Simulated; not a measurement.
# S4Li, PBE: a self-consistent calculation at fixed positions

Program: an electronic-structure code (development build), plane waves with its own PAW datasets. The system is an isolated atom, molecule or cluster in a periodic box.

## Input

Lengths are in Å, energies in eV and positions fractional. Keys for the starting density, mixing and convergence are left out.

```yaml
crystal:
  lattice:
    - [11.249633, 0.0, 0.0]
    - [0.0, 11.326349, 0.0]
    - [0.0, 0.0, 10.811358]
  atoms:
    - { symbol: S, position: [0.672427343, 0.537605144, 0.359752187], spin: 0.2 }
    - { symbol: S, position: [0.573211947, 0.341817224, 0.643353871], spin: 0.2 }
    - { symbol: S, position: [0.427957384, 0.658182776, 0.643509771], spin: 0.2 }
    - { symbol: Li, position: [0.499111905, 0.495103606, 0.499028669], spin: 0.2 }
    - { symbol: S, position: [0.327572657, 0.456652483, 0.356490229], spin: 0.2 }
kpoints:
  mp_grid: { grid: [1, 1, 1], shift: [0.0, 0.0, 0.0] }
magnetization:
  spin_polarized: true
scf:
  occupations: { method: fermi_dirac, width: 0.0279 }
hamiltonian:
  pseudopotentials: { kind: paw }
  xc: pbe
basis:
  ecutwfc: 420
```

## Result

- Free energy: -3804.8572 eV per cell, -760.9714 eV per atom (its zero depends on the PAW datasets)
- Energy extrapolated to zero smearing: -3804.8556 eV per cell
- Valence electrons: 27
- k-points at the start of the run: 1
- Spin: collinear
- Total spin moment of the cell: about 7.0 μB

Electrons near each atom are the smooth valence density's integral over a sphere (radii in Å: S 1.32, Li 1.40). The spheres may overlap, only waves up to 11 Å⁻¹ are summed, and the values aren't ionic charges. The spin moments are the program's own, from other spheres that don't overlap.

| Atom | Electrons | Spin moment, μB |
|---|---|---|
| S 1 | 4.78 | 1.15 |
| S 2 | 4.79 | 1.12 |
| S 3 | 4.78 | 1.18 |
| Li 4 | 2.74 | -0.01 |
| S 5 | 4.78 | 1.14 |

Long-wave Fourier components of the smooth valence density, as its integral over the cell times exp(-iG·r), in electrons:

| h k l | d, Å | Re | Im |
|---|---|---|---|
| 0 1 0 | 11.326 | -19.9 | -0.29 |
| 1 0 0 | 11.250 | -18.2 | 0.02 |
| 0 0 1 | 10.811 | -16.7 | 0.05 |
| 1 1 0 | 7.982 | 14.2 | 0.11 |
| 1 -1 0 | 7.982 | 11.1 | -0.20 |
| 0 1 1 | 7.821 | 12.5 | 3.67 |
| 0 1 -1 | 7.821 | 12.8 | -3.30 |
| 1 0 1 | 7.795 | 11.5 | -3.69 |
| 1 0 -1 | 7.795 | 11.7 | 3.52 |
| 1 1 1 | 6.421 | -9.19 | 4.91 |
| 1 1 -1 | 6.421 | -9.43 | -4.96 |
| 1 -1 1 | 6.421 | -7.50 | -4.09 |
| 1 -1 -1 | 6.421 | -7.41 | 4.51 |
| 0 2 0 | 5.663 | 6.92 | 0.46 |

This state isn't known to be the ground state.
